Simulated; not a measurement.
# La3In, PBE: a self-consistent calculation at fixed positions

Program: an electronic-structure code (development build), plane waves with its own PAW datasets. The cell is a slab in vacuum. It was generated, and needn't be a real material.

## Input

Lengths are in Å, energies in eV and positions fractional. Keys for the starting density, mixing and convergence are left out.

```yaml
crystal:
  lattice:
    - [5.082793, 0.0, 0.0]
    - [-0.051293, 4.93493, 0.0]
    - [0.0, 0.0, 19.73615123]
  atoms:
    - { symbol: La, position: [0.979358, 0.572658, 0.56931826] }
    - { symbol: La, position: [0.545555, 0.05559, 0.5659645] }
    - { symbol: La, position: [0.52723, 0.552065, 0.43068174] }
    - { symbol: In, position: [0.010317, 0.970761, 0.43120532] }
kpoints:
  mp_grid: { grid: [4, 4, 1], shift: [0.5, 0.0, 0.0] }
magnetization:
  spin_polarized: false
scf:
  occupations: { method: cold, width: 0.0163 }
  lower_state_search: "off"
hamiltonian:
  pseudopotentials: { kind: paw }
  xc: pbe
efield:
  axis: 3
  dipole_correction: true
  amplitude: -0.27
basis:
  ecutwfc: 420
```

## Result

- Free energy: -24346.4757 eV per cell, -6086.6189 eV per atom (its zero depends on the PAW datasets)
- Energy extrapolated to zero smearing: -24346.4754 eV per cell
- Valence electrons: 46
- k-points at the start of the run: 8
- Spin: not polarised

Electrons near each atom are the smooth valence density's integral over a sphere (radii in Å: La 1.40, In 1.40). The spheres may overlap, only waves up to 11 Å⁻¹ are summed, and the values aren't ionic charges.

| Atom | Electrons |
|---|---|
| La 1 | 8.27 |
| La 2 | 8.28 |
| La 3 | 8.18 |
| In 4 | 11.43 |

Long-wave Fourier components of the smooth valence density, as its integral over the cell times exp(-iG·r), in electrons:

| h k l | d, Å | Re | Im |
|---|---|---|---|
| 0 0 1 | 19.736 | -40.8 | -1.01 |
| 0 0 2 | 9.868 | 27.4 | 2.02 |
| 0 0 3 | 6.579 | -10.7 | -2.79 |
| 1 0 0 | 5.082 | 3.56 | 3.63 |
| 0 1 0 | 4.935 | 3.80 | 4.97 |
| 0 0 4 | 4.934 | -4.40 | 3.00 |
| 1 0 1 | 4.922 | -4.16 | -4.56 |
| 1 0 -1 | 4.922 | -2.17 | -1.94 |
| 0 1 1 | 4.787 | -2.11 | -5.99 |
| 0 1 -1 | 4.787 | -4.87 | -2.83 |
| 1 0 2 | 4.518 | 3.80 | 4.66 |
| 1 0 -2 | 4.518 | 0.38 | -0.16 |
| 0 1 2 | 4.414 | 0.22 | 5.73 |
| 0 1 -2 | 4.414 | 5.02 | 0.15 |

This state isn't known to be the ground state.
